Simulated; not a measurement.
# Se4Mg2Si2, a composed functional: a self-consistent calculation at fixed positions

Program: an electronic-structure code (development build), plane waves with its own PAW datasets. The cell is a known structure type with other elements put in, at an estimated volume. It was generated, and needn't be a real material.

## Input

Lengths are in Å, energies in eV and positions fractional. Keys for the starting density, mixing and convergence are left out.

```yaml
crystal:
  lattice:
    - [0.0, 6.14996, 0.0]
    - [6.14996, 0.0, 0.0]
    - [3.07498, 3.07498, -5.425961]
  atoms:
    - { symbol: Se, position: [0.375, 0.395, 0.75] }
    - { symbol: Se, position: [0.605, 0.125, 0.25] }
    - { symbol: Se, position: [0.875, 0.855, 0.75] }
    - { symbol: Se, position: [0.145, 0.625, 0.25] }
    - { symbol: Mg, position: [0.5, 0.5, 0.0] }
    - { symbol: Mg, position: [0.25, 0.75, 0.5] }
    - { symbol: Si, position: [0.0, 0.0, 0.0] }
    - { symbol: Si, position: [0.75, 0.25, 0.5] }
kpoints:
  mp_grid: { grid: [4, 4, 4], shift: [0.0, 0.0, 0.5] }
magnetization:
  spin_polarized: false
scf:
  occupations: { method: gaussian, width: 0.0104 }
  lower_state_search: "off"
hamiltonian:
  pseudopotentials: { kind: paw }
  xc:
    exchange: { pbe: { weight: 1.0, kappa: 1.022, mu: 0.1054 } }
    correlation: { pbe: { weight: 1.0, beta: 0.0408 } }
basis:
  ecutwfc: 420
```

## Result

- Free energy: -26727.9071 eV per cell, -3340.9884 eV per atom (its zero depends on the PAW datasets)
- Energy extrapolated to zero smearing: -26727.9070 eV per cell
- Valence electrons: 92
- k-points at the start of the run: 11
- Spin: not polarised

Electrons near each atom are the smooth valence density's integral over a sphere (radii in Å: Se 1.40, Mg 1.40, Si 1.40). The spheres may overlap, only waves up to 11 Å⁻¹ are summed, and the values aren't ionic charges.

| Atom | Electrons |
|---|---|
| Se 1 | 15.12 |
| Se 2 | 15.12 |
| Se 3 | 15.12 |
| Se 4 | 15.12 |
| Mg 5 | 9.19 |
| Mg 6 | 9.19 |
| Si 7 | 2.89 |
| Si 8 | 2.89 |

Long-wave Fourier components of the smooth valence density, as its integral over the cell times exp(-iG·r), in electrons:

| h k l | d, Å | Re | Im |
|---|---|---|---|
| 0 1 0 | 5.351 | -8.55 | 8.55 |
| 0 1 1 | 5.351 | -8.55 | -8.55 |
| 1 0 0 | 5.351 | -8.55 | -8.55 |
| 1 0 1 | 5.351 | -8.55 | 8.55 |
| 1 1 0 | 3.393 | 17.5 | 46.8 |
| 1 1 2 | 3.393 | 17.5 | -46.8 |
| 1 -1 1 | 3.393 | 17.5 | 46.8 |
| 1 -1 -1 | 3.393 | 17.5 | -46.8 |
| 0 1 2 | 3.118 | -4.10 | 4.10 |
| 0 1 -1 | 3.118 | -4.10 | -4.10 |
| 1 0 2 | 3.118 | -4.10 | -4.10 |
| 1 0 -1 | 3.118 | -4.10 | 4.10 |
| 0 2 1 | 3.075 | -27.2 | 0.00 |
| 2 0 1 | 3.075 | -27.2 | 0.00 |

This state isn't known to be the ground state.
